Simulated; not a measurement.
# SrHGeGa, HSE06: a self-consistent calculation at fixed positions

Program: an electronic-structure code (development build), plane waves with its own PAW datasets. The cell matches entry 4124013 of the Crystallography Open Database, at 0.970 times its volume per atom.

## Input

Lengths are in Å, energies in eV and positions fractional. Keys for the starting density, mixing and convergence are left out.

```yaml
crystal:
  lattice:
    - [4.179795, 0.0, 0.0]
    - [-2.089898, 3.619813, 0.0]
    - [0.0, 0.0, 4.91931]
  atoms:
    - { symbol: Sr, position: [0.0, 0.0, 0.0] }
    - { symbol: H, position: [0.6667, 0.3333, 0.9056] }
    - { symbol: Ge, position: [0.3333, 0.6667, 0.4402] }
    - { symbol: Ga, position: [0.6667, 0.3333, 0.5585] }
kpoints:
  mp_grid: { grid: [3, 3, 3], shift: [0, 0, 0] }
magnetization:
  spin_polarized: false
scf:
  occupations: { method: fermi_dirac }
hamiltonian:
  pseudopotentials: { kind: paw }
  xc: hse06
basis:
  ecutwfc: 420
```

## Result

The hybrid ran on the mesh above. Its free energy and density were then corrected to a 5×5×4 mesh, by adding the change that a PBE run showed between the two meshes.

- Free energy: -11644.0626 eV per cell, -2911.0156 eV per atom (its zero depends on the PAW datasets)
- Valence electrons: 38
- k-points at the start of the run: 10
- Spin: not polarised

Electrons near each atom are the smooth valence density's integral over a sphere (radii in Å: Sr 1.40, H 0.66, Ge 1.40, Ga 1.40). The spheres may overlap, only waves up to 11 Å⁻¹ are summed, and the values aren't ionic charges.

| Atom | Electrons |
|---|---|
| Sr 1 | 8.06 |
| H 2 | 0.71 |
| Ge 3 | 13.16 |
| Ga 4 | 12.32 |

Long-wave Fourier components of the smooth valence density, as its integral over the cell times exp(-iG·r), in electrons:

| h k l | d, Å | Re | Im |
|---|---|---|---|
| 0 0 1 | 4.919 | -13.7 | 0.06 |
| 0 1 0 | 3.620 | -5.19 | 0.01 |
| 1 0 0 | 3.620 | -5.19 | -0.01 |
| 1 -1 0 | 3.620 | -5.20 | 0.01 |
| 0 1 1 | 2.916 | 18.9 | -1.00 |
| 0 1 -1 | 2.916 | 6.56 | -0.93 |
| 1 0 1 | 2.916 | 6.56 | 0.93 |
| 1 0 -1 | 2.916 | 18.9 | 1.00 |
| 1 -1 1 | 2.916 | 19.0 | -1.00 |
| 1 -1 -1 | 2.916 | 6.58 | -0.93 |
| 0 0 2 | 2.460 | 15.9 | 0.94 |
| 1 1 0 | 2.090 | 17.7 | 0.00 |
| 1 -2 0 | 2.090 | 17.7 | 0.00 |
| 2 -1 0 | 2.090 | 17.7 | 0.00 |

This state isn't known to be the ground state.
